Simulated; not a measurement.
# Zn6P4, PBE: a self-consistent calculation at fixed positions

Program: an electronic-structure code (development build), plane waves with its own PAW datasets. The cell is a known structure type with other elements put in, then strained and with its atoms displaced. It was generated, and needn't be a real material.

## Input

Lengths are in Å, energies in eV and positions fractional. Keys for the starting density, mixing and convergence are left out.

```yaml
crystal:
  lattice:
    - [5.798572, 0.090289, 0.055572]
    - [0.090289, 5.824213, -0.068485]
    - [0.055572, -0.068485, 5.690461]
  atoms:
    - { symbol: Zn, position: [0.001575, 0.482604, 0.53045] }
    - { symbol: Zn, position: [0.007849, 0.47279, 0.016243] }
    - { symbol: Zn, position: [0.485184, 0.982946, 0.512499] }
    - { symbol: Zn, position: [0.008428, 0.998635, 0.51804] }
    - { symbol: Zn, position: [0.504006, 0.013738, 0.012597] }
    - { symbol: Zn, position: [0.502979, 0.488365, 0.989619] }
    - { symbol: P, position: [0.207585, 0.255059, 0.257671] }
    - { symbol: P, position: [0.260664, 0.745064, 0.762993] }
    - { symbol: P, position: [0.744186, 0.76566, 0.275266] }
    - { symbol: P, position: [0.761806, 0.253423, 0.760905] }
kpoints:
  mp_grid: { grid: [3, 3, 3], shift: [0.0, 0.0, 0.0] }
magnetization:
  spin_polarized: false
scf:
  occupations: { method: gaussian, width: 0.0321 }
  lower_state_search: "off"
hamiltonian:
  pseudopotentials: { kind: paw }
  xc: pbe
basis:
  ecutwfc: 420
```

## Result

- Free energy: -22936.4099 eV per cell, -2293.6410 eV per atom (its zero depends on the PAW datasets)
- Energy extrapolated to zero smearing: -22936.4099 eV per cell
- Valence electrons: 92
- k-points at the start of the run: 14
- Spin: not polarised

Electrons near each atom are the smooth valence density's integral over a sphere (radii in Å: Zn 1.40, P 1.39). The spheres may overlap, only waves up to 11 Å⁻¹ are summed, and the values aren't ionic charges.

| Atom | Electrons |
|---|---|
| Zn 1 | 11.37 |
| Zn 2 | 11.38 |
| Zn 3 | 11.27 |
| Zn 4 | 11.31 |
| Zn 5 | 11.19 |
| Zn 6 | 11.23 |
| P 7 | 4.71 |
| P 8 | 4.58 |
| P 9 | 4.52 |
| P 10 | 4.67 |

Long-wave Fourier components of the smooth valence density, as its integral over the cell times exp(-iG·r), in electrons:

| h k l | d, Å | Re | Im |
|---|---|---|---|
| 0 1 0 | 5.821 | 0.20 | -3.43 |
| 1 0 0 | 5.796 | 0.94 | -1.56 |
| 0 0 1 | 5.688 | -0.05 | 2.82 |
| 1 1 0 | 4.173 | -18.8 | -3.83 |
| 0 1 -1 | 4.119 | -19.0 | -2.76 |
| 1 0 1 | 4.101 | -18.8 | 1.73 |
| 1 -1 0 | 4.044 | -18.9 | 3.07 |
| 0 1 1 | 4.020 | -19.1 | -4.26 |
| 1 0 -1 | 4.020 | -19.0 | 0.42 |
| 1 1 -1 | 3.370 | 0.39 | -6.34 |
| 1 1 1 | 3.360 | 0.85 | 13.1 |
| 1 -1 1 | 3.345 | 0.00 | -8.08 |
| 1 -1 -1 | 3.249 | -1.40 | 7.37 |
| 0 2 0 | 2.910 | 41.9 | 6.78 |

This state isn't known to be the ground state.
